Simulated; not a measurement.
# O6V4, r2SCAN +U: a self-consistent calculation at fixed positions

Program: an electronic-structure code (development build), plane waves with its own PAW datasets. The cell is strained, with displaced atoms. It was generated, and needn't be a real material.

## Input

Lengths are in Å, energies in eV and positions fractional. Keys for the starting density, mixing and convergence are left out.

```yaml
crystal:
  lattice:
    - [4.43214815, 2.62081422, 0.06613991]
    - [4.40886921, -2.58079045, 0.01444806]
    - [5.68405692, -0.0220931, -4.81138504]
  atoms:
    - { symbol: O, position: [0.21762178, 0.48231268, 0.24742044] }
    - { symbol: O, position: [0.49322582, 0.81689848, 0.25073908] }
    - { symbol: O, position: [0.79238737, 0.49350625, 0.75872825] }
    - { symbol: O, position: [0.50324998, 0.18834513, 0.75260422] }
    - { symbol: O, position: [0.18888805, 0.80035034, 0.7528003] }
    - { symbol: O, position: [0.80097415, 0.19141792, 0.24647727] }
    - { symbol: V, position: [0.77436568, 0.7715992, 0.95014369], spin: 2.0 }
    - { symbol: V, position: [0.22981376, 0.23194132, 0.55456151], spin: 2.0 }
    - { symbol: V, position: [0.23999975, 0.23875089, 0.04208798], spin: 2.0 }
    - { symbol: V, position: [0.77650461, 0.7666329, 0.45692137], spin: 2.0 }
kpoints:
  mp_grid: { grid: [5, 5, 4], shift: [0.0, 0.0, 0.0] }
magnetization:
  spin_polarized: true
scf:
  occupations: { method: fermi_dirac }
hamiltonian:
  pseudopotentials: { kind: paw }
  xc: r2scan
  hubbard:
    projectors: all-electron-ortho-atomic
    sites: [{ species: V, l: d, u_eff: 2.54 }]
    double_counting: amf
basis:
  ecutwfc: 500
```

## Result

- Free energy: -15085.4635 eV per cell, -1508.5464 eV per atom (its zero depends on the PAW datasets)
- Energy extrapolated to zero smearing: -15085.4633 eV per cell
- Valence electrons: 88
- k-points at the start of the run: 51
- Spin: collinear
- Total spin moment of the cell: about 0.0 μB

Electrons near each atom are the smooth valence density's integral over a sphere (radii in Å: O 0.95, V 1.40). The spheres may overlap, only waves up to 11 Å⁻¹ are summed, and the values aren't ionic charges. The spin moments are the program's own, from other spheres that don't overlap.

| Atom | Electrons | Spin moment, μB |
|---|---|---|
| O 1 | 5.72 | 0.03 |
| O 2 | 5.71 | -0.01 |
| O 3 | 5.76 | -0.02 |
| O 4 | 5.74 | 0.02 |
| O 5 | 6.07 | 0.00 |
| O 6 | 6.01 | -0.01 |
| V 7 | 13.49 | -1.01 |
| V 8 | 13.41 | 1.03 |
| V 9 | 13.24 | 1.09 |
| V 10 | 13.61 | -1.03 |

Long-wave Fourier components of the smooth valence density, as the integral over the cell of the density times exp(-iG·r), in electrons:

| h k l | d, Å | Re | Im |
|---|---|---|---|
| 0 0 1 | 4.862 | 0.78 | 1.17 |
| 1 1 1 | 4.288 | 0.34 | 0.46 |
| 0 1 1 | 4.259 | -0.47 | -0.68 |
| 1 0 1 | 4.246 | -1.17 | 0.78 |
| 1 0 0 | 3.905 | 0.54 | -0.21 |
| 0 1 0 | 3.824 | 1.30 | -0.82 |
| 1 1 2 | 3.692 | -38.1 | 1.33 |
| 1 1 0 | 2.886 | -28.0 | 1.88 |
| 0 1 2 | 2.812 | -12.8 | 0.74 |
| 1 0 2 | 2.774 | -10.7 | 0.61 |
| 1 -1 0 | 2.600 | 18.2 | -0.51 |
| 2 1 2 | 2.570 | -5.27 | -0.65 |
| 1 2 2 | 2.553 | -4.35 | -0.82 |
| 1 0 -1 | 2.498 | -0.32 | -0.82 |

This state isn't known to be the ground state.
